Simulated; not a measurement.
# MnPt2, PBE: a self-consistent calculation at fixed positions

Program: an electronic-structure code (development build), plane waves with its own PAW datasets. The cell is a known structure type with other elements put in, at an estimated volume. It was generated, and needn't be a real material.

## Input

Lengths are in Å, energies in eV and positions fractional. Keys for the starting density, mixing and convergence are left out.

```yaml
crystal:
  lattice:
    - [3.198629, 0.0, 0.0]
    - [-1.599314, 2.770096, 0.0]
    - [0.0, 0.0, 5.183118]
  atoms:
    - { symbol: Mn, position: [0.0, 0.0, 0.0] }
    - { symbol: Pt, position: [0.33333, 0.66667, 0.25] }
    - { symbol: Pt, position: [0.66667, 0.33333, 0.75] }
kpoints:
  mp_grid: { grid: [6, 6, 4], shift: [0.0, 0.0, 0.0] }
magnetization:
  spin_polarized: false
scf:
  occupations: { method: fermi_dirac }
  lower_state_search: "off"
hamiltonian:
  pseudopotentials: { kind: paw }
  xc: pbe
basis:
  ecutwfc: 420
```

## Result

- Free energy: -28942.1864 eV per cell, -9647.3955 eV per atom (its zero depends on the PAW datasets)
- Energy extrapolated to zero smearing: -28942.1034 eV per cell
- Valence electrons: 51
- k-points at the start of the run: 24
- Spin: not polarised

Electrons near each atom are the smooth valence density's integral over a sphere (radii in Å: Mn 1.40, Pt 1.40). The spheres may overlap, only waves up to 11 Å⁻¹ are summed, and the values aren't ionic charges.

| Atom | Electrons |
|---|---|
| Mn 1 | 16.23 |
| Pt 2 | 17.24 |
| Pt 3 | 17.24 |

Long-wave Fourier components of the smooth valence density, as its integral over the cell times exp(-iG·r), in electrons:

| h k l | d, Å | Re | Im |
|---|---|---|---|
| 0 0 1 | 5.183 | 13.1 | 0.00 |
| 1 0 0 | 2.770 | -0.10 | 0.00 |
| 1 -1 0 | 2.770 | -0.10 | 0.00 |
| 0 1 0 | 2.770 | -0.10 | 0.00 |
| 0 0 2 | 2.592 | -9.18 | 0.00 |
| 1 0 1 | 2.443 | -6.06 | 0.00 |
| 1 0 -1 | 2.443 | 23.9 | 0.00 |
| 1 -1 1 | 2.443 | 23.9 | 0.00 |
| 1 -1 -1 | 2.443 | -6.06 | 0.00 |
| 0 1 1 | 2.443 | 23.9 | 0.00 |
| 0 1 -1 | 2.443 | -6.06 | 0.00 |
| 1 0 2 | 1.893 | 12.7 | 0.00 |
| 1 0 -2 | 1.893 | 12.8 | 0.00 |
| 1 -1 2 | 1.893 | 12.8 | 0.00 |

This state isn't known to be the ground state.
